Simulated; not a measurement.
# Yb2Sn2B2O10, r2SCAN: a self-consistent calculation at fixed positions

Program: an electronic-structure code (development build), plane waves with its own PAW datasets. The cell is a known structure type with other elements put in, at an estimated volume. It was generated, and needn't be a real material.

## Input

Lengths are in Å, energies in eV and positions fractional. Keys for the starting density, mixing and convergence are left out.

```yaml
crystal:
  lattice:
    - [-6.94838, 0.0, 0.0]
    - [-1.285475, -4.320076, 2.976257]
    - [-1.285475, 4.320076, 2.976257]
  atoms:
    - { symbol: Yb, position: [0.75, 0.8369, 0.1631] }
    - { symbol: Yb, position: [0.25, 0.1631, 0.8369] }
    - { symbol: Sn, position: [0.5, 0.5, 0.5] }
    - { symbol: Sn, position: [0.0, 0.5, 0.5] }
    - { symbol: B, position: [0.25, 0.8184, 0.1816] }
    - { symbol: B, position: [0.75, 0.1816, 0.8184] }
    - { symbol: O, position: [0.25, 0.4136, 0.5864] }
    - { symbol: O, position: [0.75, 0.5864, 0.4136] }
    - { symbol: O, position: [0.0879, 0.1069, 0.2435] }
    - { symbol: O, position: [0.4121, 0.7565, 0.8931] }
    - { symbol: O, position: [0.9121, 0.8931, 0.7565] }
    - { symbol: O, position: [0.5879, 0.2435, 0.1069] }
    - { symbol: O, position: [0.6278, 0.1793, 0.6037] }
    - { symbol: O, position: [0.8722, 0.3963, 0.8207] }
    - { symbol: O, position: [0.3722, 0.8207, 0.3963] }
    - { symbol: O, position: [0.1278, 0.6037, 0.1793] }
kpoints:
  mp_grid: { grid: [3, 4, 4], shift: [0.0, 0.5, 0.5] }
magnetization:
  spin_polarized: false
scf:
  occupations: { method: fermi_dirac }
  lower_state_search: standard
hamiltonian:
  pseudopotentials: { kind: paw }
  xc: r2scan
basis:
  ecutwfc: 500
```

## Result

- Free energy: -45699.8481 eV per cell, -2856.2405 eV per atom (its zero depends on the PAW datasets)
- Energy extrapolated to zero smearing: -45699.5746 eV per cell
- Valence electrons: 142
- k-points at the start of the run: 16
- Spin: not polarised

Electrons near each atom are the smooth valence density's integral over a sphere (radii in Å: Yb 1.40, Sn 1.40, B 1.15, O 0.95). The spheres may overlap, only waves up to 11 Å⁻¹ are summed, and the values aren't ionic charges.

| Atom | Electrons |
|---|---|
| Yb 1 | 21.93 |
| Yb 2 | 21.93 |
| Sn 3 | 13.25 |
| Sn 4 | 13.25 |
| B 5 | 3.75 |
| B 6 | 3.75 |
| O 7 | 5.97 |
| O 8 | 5.97 |
| O 9 | 5.81 |
| O 10 | 5.81 |
| O 11 | 5.81 |
| O 12 | 5.81 |
| O 13 | 5.83 |
| O 14 | 5.83 |
| O 15 | 5.83 |
| O 16 | 5.83 |

Long-wave Fourier components of the smooth valence density, as its integral over the cell times exp(-iG·r), in electrons:

| h k l | d, Å | Re | Im |
|---|---|---|---|
| 0 0 1 | 4.902 | -3.53 | 0.00 |
| 0 1 0 | 4.902 | -3.53 | 0.00 |
| 1 0 1 | 4.698 | 24.5 | 0.00 |
| 1 1 0 | 4.698 | -24.5 | 0.00 |
| 0 1 -1 | 4.320 | 0.36 | 0.00 |
| 1 1 -1 | 3.577 | -19.3 | 0.00 |
| 1 -1 1 | 3.577 | 19.3 | 0.00 |
| 1 0 -1 | 3.389 | -17.9 | 0.00 |
| 1 -1 0 | 3.389 | 17.9 | 0.00 |
| 2 0 1 | 3.192 | -40.1 | 0.00 |
| 2 1 0 | 3.192 | -40.1 | 0.00 |
| 2 0 0 | 3.189 | -21.1 | 0.00 |
| 0 1 1 | 2.976 | 52.7 | 0.00 |
| 2 1 1 | 2.799 | -27.1 | 0.00 |

This state isn't known to be the ground state.
